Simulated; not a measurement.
# La2O2S, PBE: a self-consistent calculation at fixed positions

Program: an electronic-structure code (development build), plane waves with its own PAW datasets. The cell is a known structure type with other elements put in, then strained and with its atoms displaced. It was generated, and needn't be a real material.

## Input

Lengths are in Å, energies in eV and positions fractional. Keys for the starting density, mixing and convergence are left out.

```yaml
crystal:
  lattice:
    - [1.973356, 3.479895, -0.049047]
    - [-2.092799, 3.548856, 0.010201]
    - [-0.103706, -0.039257, 6.994081]
  atoms:
    - { symbol: La, position: [0.330401, 0.330246, 0.288239] }
    - { symbol: La, position: [0.6449, 0.69147, 0.706901] }
    - { symbol: O, position: [0.323193, 0.344537, 0.603435] }
    - { symbol: O, position: [0.722814, 0.619699, 0.38944] }
    - { symbol: S, position: [0.986694, 0.996976, 0.003761] }
kpoints:
  mp_grid: { grid: [5, 5, 3], shift: [0.0, 0.5, 0.0] }
magnetization:
  spin_polarized: false
scf:
  occupations: { method: fermi_dirac }
  lower_state_search: "off"
hamiltonian:
  pseudopotentials: { kind: paw }
  xc: pbe
basis:
  ecutwfc: 420
```

## Result

- Free energy: -14547.4280 eV per cell, -2909.4856 eV per atom (its zero depends on the PAW datasets)
- Energy extrapolated to zero smearing: -14547.4280 eV per cell
- Valence electrons: 40
- k-points at the start of the run: 38
- Spin: not polarised

Electrons near each atom are the smooth valence density's integral over a sphere (radii in Å: La 1.40, O 0.95, S 1.32). The spheres may overlap, only waves up to 11 Å⁻¹ are summed, and the values aren't ionic charges.

| Atom | Electrons |
|---|---|
| La 1 | 8.35 |
| La 2 | 8.27 |
| O 3 | 5.71 |
| O 4 | 5.72 |
| S 5 | 5.35 |

Long-wave Fourier components of the smooth valence density, as the integral over the cell of the density times exp(-iG·r), in electrons:

| h k l | d, Å | Re | Im |
|---|---|---|---|
| 0 0 1 | 6.992 | -8.16 | -0.42 |
| 0 1 0 | 3.571 | -7.49 | -0.39 |
| 1 1 0 | 3.513 | -7.27 | 0.49 |
| 0 0 2 | 3.496 | -3.22 | -0.32 |
| 1 0 0 | 3.466 | -5.33 | 0.30 |
| 0 1 1 | 3.206 | 5.42 | 1.63 |
| 0 1 -1 | 3.154 | 12.0 | -0.56 |
| 1 1 -1 | 3.154 | 5.76 | -0.08 |
| 1 0 -1 | 3.145 | 7.99 | 1.36 |
| 1 1 1 | 3.124 | 10.1 | 0.45 |
| 1 0 1 | 3.068 | 4.95 | -1.31 |
| 0 1 2 | 2.523 | -0.48 | -1.33 |
| 1 0 -2 | 2.501 | 8.81 | -1.03 |
| 1 1 -2 | 2.493 | -0.79 | 0.73 |

This state isn't known to be the ground state.
